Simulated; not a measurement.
# W2Cu2O8, PBE +U: a self-consistent calculation at fixed positions

Program: an electronic-structure code (development build), plane waves with its own PAW datasets. The cell matches entry 4000809 of the Crystallography Open Database, at 0.975 times its volume per atom.

## Input

Lengths are in Å, energies in eV and positions fractional. Keys for the starting density, mixing and convergence are left out.

```yaml
crystal:
  lattice:
    - [4.66761484, 0.0, 0.0]
    - [0.72466009, 5.74437846, 0.0]
    - [-0.20867451, -0.12442346, 4.83600787]
  atoms:
    - { symbol: W, position: [0.02117, 0.17347, 0.25421], spin: 1.0 }
    - { symbol: W, position: [0.97883, 0.82653, 0.74579], spin: 1.0 }
    - { symbol: Cu, position: [0.4953, 0.6601, 0.2453], spin: 0.44 }
    - { symbol: Cu, position: [0.5047, 0.3399, 0.7547], spin: -3.56 }
    - { symbol: O, position: [0.249, 0.3519, 0.4239] }
    - { symbol: O, position: [0.751, 0.6481, 0.5761] }
    - { symbol: O, position: [0.2162, 0.8811, 0.4276] }
    - { symbol: O, position: [0.7838, 0.1189, 0.5724] }
    - { symbol: O, position: [0.7362, 0.3801, 0.097] }
    - { symbol: O, position: [0.2638, 0.6199, 0.903] }
    - { symbol: O, position: [0.779, 0.9073, 0.0502] }
    - { symbol: O, position: [0.221, 0.0927, 0.9498] }
kpoints:
  mp_grid: { grid: [4, 3, 4], shift: [0.0, 0.0, 0.0] }
magnetization:
  spin_polarized: true
scf:
  occupations: { method: fermi_dirac }
  lower_state_search: "off"
hamiltonian:
  pseudopotentials: { kind: paw }
  xc: pbe
  hubbard:
    projectors: all-electron-ortho-atomic
    sites:
      - { species: Cu, l: d, u: 1.89, j: 0.6 }
      - { species: W, l: d, u: 1.79, j: 0.86 }
basis:
  ecutwfc: 420
```

## Result

- Free energy: -38555.7044 eV per cell, -3212.9754 eV per atom (its zero depends on the PAW datasets)
- Valence electrons: 114
- Spin: collinear
- Total spin moment of the cell: about 0.0 μB

Electrons near each atom are the smooth valence density's integral over a sphere (radii in Å: W 1.40, Cu 1.40, O 0.95). The spheres may overlap, only waves up to 11 Å⁻¹ are summed, and the values aren't ionic charges. The spin moments are the program's own, from other spheres that don't overlap.

| Atom | Electrons | Spin moment, μB |
|---|---|---|
| W 1 | 13.89 | 0.00 |
| W 2 | 13.89 | 0.00 |
| Cu 3 | 18.92 | -0.62 |
| Cu 4 | 18.92 | 0.62 |
| O 5 | 5.83 | 0.04 |
| O 6 | 5.83 | -0.04 |
| O 7 | 5.81 | -0.05 |
| O 8 | 5.81 | 0.05 |
| O 9 | 5.79 | 0.01 |
| O 10 | 5.79 | -0.01 |
| O 11 | 5.80 | 0.00 |
| O 12 | 5.80 | 0.00 |

Long-wave Fourier components of the smooth valence density, as its integral over the cell times exp(-iG·r), in electrons:

| h k l | d, Å | Re | Im |
|---|---|---|---|
| 0 1 0 | 5.742 | -5.44 | 0.00 |
| 0 0 1 | 4.836 | 0.30 | 0.00 |
| 1 0 0 | 4.627 | -9.90 | 0.00 |
| 1 1 0 | 3.844 | 27.4 | 0.00 |
| 0 1 -1 | 3.747 | -8.11 | 0.00 |
| 0 1 1 | 3.653 | 8.15 | 0.00 |
| 1 0 -1 | 3.411 | 1.03 | 0.00 |
| 1 -1 0 | 3.403 | 28.2 | 0.00 |
| 1 0 1 | 3.279 | -5.28 | 0.00 |
| 1 1 -1 | 3.085 | 40.9 | 0.00 |
| 1 1 1 | 2.938 | -35.1 | 0.00 |
| 0 2 0 | 2.871 | -17.7 | 0.00 |
| 1 -1 -1 | 2.801 | -32.6 | 0.00 |
| 1 -1 1 | 2.765 | 31.1 | 0.00 |

This state isn't known to be the ground state.
